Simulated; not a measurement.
# Rh8B4, PBE: a self-consistent calculation at fixed positions

Program: an electronic-structure code (development build), plane waves with its own PAW datasets. The cell matches entry 2310098 of the Crystallography Open Database, at 1.017 times its volume per atom.

## Input

Lengths are in Å, energies in eV and positions fractional. Keys for the starting density, mixing and convergence are left out.

```yaml
crystal:
  lattice:
    - [5.450304, 0.0, 0.0]
    - [0.0, 4.002253, 0.0]
    - [0.0, 0.0, 7.481599]
  atoms:
    - { symbol: Rh, position: [0.167, 0.25, 0.577] }
    - { symbol: Rh, position: [0.333, 0.75, 0.077] }
    - { symbol: Rh, position: [0.667, 0.25, 0.923] }
    - { symbol: Rh, position: [0.833, 0.75, 0.423] }
    - { symbol: Rh, position: [0.026, 0.25, 0.2] }
    - { symbol: Rh, position: [0.474, 0.75, 0.7] }
    - { symbol: Rh, position: [0.526, 0.25, 0.3] }
    - { symbol: Rh, position: [0.974, 0.75, 0.8] }
    - { symbol: B, position: [0.73, 0.25, 0.6] }
    - { symbol: B, position: [0.77, 0.75, 0.1] }
    - { symbol: B, position: [0.23, 0.25, 0.9] }
    - { symbol: B, position: [0.27, 0.75, 0.4] }
kpoints:
  mp_grid: { grid: [4, 5, 3], shift: [0.5, 0.0, 0.0] }
magnetization:
  spin_polarized: false
scf:
  occupations: { method: fermi_dirac }
  lower_state_search: "off"
hamiltonian:
  pseudopotentials: { kind: paw }
  xc: pbe
basis:
  ecutwfc: 420
```

## Result

- Free energy: -51844.7630 eV per cell, -4320.3969 eV per atom (its zero depends on the PAW datasets)
- Energy extrapolated to zero smearing: -51844.5736 eV per cell
- Valence electrons: 148
- k-points at the start of the run: 12
- Spin: not polarised

Electrons near each atom are the smooth valence density's integral over a sphere (radii in Å: Rh 1.40, B 1.15). The spheres may overlap, only waves up to 11 Å⁻¹ are summed, and the values aren't ionic charges.

| Atom | Electrons |
|---|---|
| Rh 1 | 16.17 |
| Rh 2 | 16.17 |
| Rh 3 | 16.17 |
| Rh 4 | 16.17 |
| Rh 5 | 16.09 |
| Rh 6 | 16.09 |
| Rh 7 | 16.09 |
| Rh 8 | 16.09 |
| B 9 | 2.39 |
| B 10 | 2.39 |
| B 11 | 2.39 |
| B 12 | 2.39 |

Long-wave Fourier components of the smooth valence density, as its integral over the cell times exp(-iG·r), in electrons:

| h k l | d, Å | Re | Im |
|---|---|---|---|
| 1 0 1 | 4.405 | -6.55 | 0.00 |
| 1 0 -1 | 4.405 | -6.55 | 0.00 |
| 0 0 2 | 3.741 | -9.87 | 0.00 |
| 0 1 1 | 3.529 | -19.5 | 0.00 |
| 0 1 -1 | 3.529 | 19.5 | 0.00 |
| 1 0 2 | 3.084 | -30.3 | 0.00 |
| 1 0 -2 | 3.084 | 30.3 | 0.00 |
| 1 1 1 | 2.962 | 26.2 | 0.00 |
| 1 1 -1 | 2.962 | 26.2 | 0.00 |
| 1 -1 1 | 2.962 | -26.2 | 0.00 |
| 1 -1 -1 | 2.962 | -26.2 | 0.00 |
| 2 0 0 | 2.725 | 13.4 | 0.00 |
| 2 0 1 | 2.561 | 4.08 | 0.00 |
| 2 0 -1 | 2.561 | -4.08 | 0.00 |

This state isn't known to be the ground state.
